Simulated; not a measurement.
# NGeCa3, a composed functional: a self-consistent calculation at fixed positions

Program: an electronic-structure code (development build), plane waves with its own PAW datasets. The cell is strained, with displaced atoms. It was generated, and needn't be a real material.

## Input

Lengths are in Å, energies in eV and positions fractional. Keys for the starting density, mixing and convergence are left out.

```yaml
crystal:
  lattice:
    - [4.676315, 0.010825, -2.3e-05]
    - [0.010825, 4.714492, -0.01143]
    - [-2.3e-05, -0.01143, 4.699234]
  atoms:
    - { symbol: "N", position: [0.501885, 0.490118, 0.496224] }
    - { symbol: Ge, position: [0.013886, 0.958611, 0.947747] }
    - { symbol: Ca, position: [0.987889, 0.537589, 0.518854] }
    - { symbol: Ca, position: [0.431727, 0.025899, 0.522473] }
    - { symbol: Ca, position: [0.472154, 0.512529, 0.019932] }
kpoints:
  mp_grid: { grid: [2, 2, 2], shift: [0, 0, 0] }
magnetization:
  spin_polarized: false
scf:
  occupations: { method: gaussian, width: 0.0101 }
hamiltonian:
  pseudopotentials: { kind: paw }
  xc:
    exchange: pbe
    correlation: pbe
    exx: { coeff: 0.211, omega: 0.193 }
basis:
  ecutwfc: 420
```

## Result

The hybrid ran on the mesh above. Its free energy and density were then corrected to a 4×4×4 mesh, by adding the change that a PBE run showed between the two meshes.

- Free energy: -10134.7568 eV per cell, -2026.9514 eV per atom (its zero depends on the PAW datasets)
- Valence electrons: 49
- k-points at the start of the run: 8
- Spin: not polarised

Electrons near each atom are the smooth valence density's integral over a sphere (radii in Å: N 1.02, Ge 1.40, Ca 1.40). The spheres may overlap, only waves up to 11 Å⁻¹ are summed, and the values aren't ionic charges.

| Atom | Electrons |
|---|---|
| N 1 | 4.86 |
| Ge 2 | 12.89 |
| Ca 3 | 8.64 |
| Ca 4 | 8.65 |
| Ca 5 | 8.64 |

Long-wave Fourier components of the smooth valence density, as its integral over the cell times exp(-iG·r), in electrons:

| h k l | d, Å | Re | Im |
|---|---|---|---|
| 0 1 0 | 4.714 | -0.46 | 3.93 |
| 0 0 1 | 4.699 | -0.77 | 4.76 |
| 1 0 0 | 4.676 | 0.57 | -4.86 |
| 0 1 -1 | 3.336 | 8.06 | -1.42 |
| 1 1 0 | 3.328 | 8.22 | 1.92 |
| 0 1 1 | 3.320 | 6.35 | 6.99 |
| 1 0 1 | 3.315 | 7.58 | 4.16 |
| 1 0 -1 | 3.315 | 6.65 | -4.03 |
| 1 -1 0 | 3.312 | 8.64 | -7.55 |
| 1 1 -1 | 2.720 | 20.6 | 1.44 |
| 1 -1 1 | 2.712 | 20.6 | 3.87 |
| 1 1 1 | 2.711 | 19.9 | 3.19 |
| 1 -1 -1 | 2.703 | 17.1 | 2.08 |
| 0 2 0 | 2.357 | 22.4 | 0.30 |

This state isn't known to be the ground state.
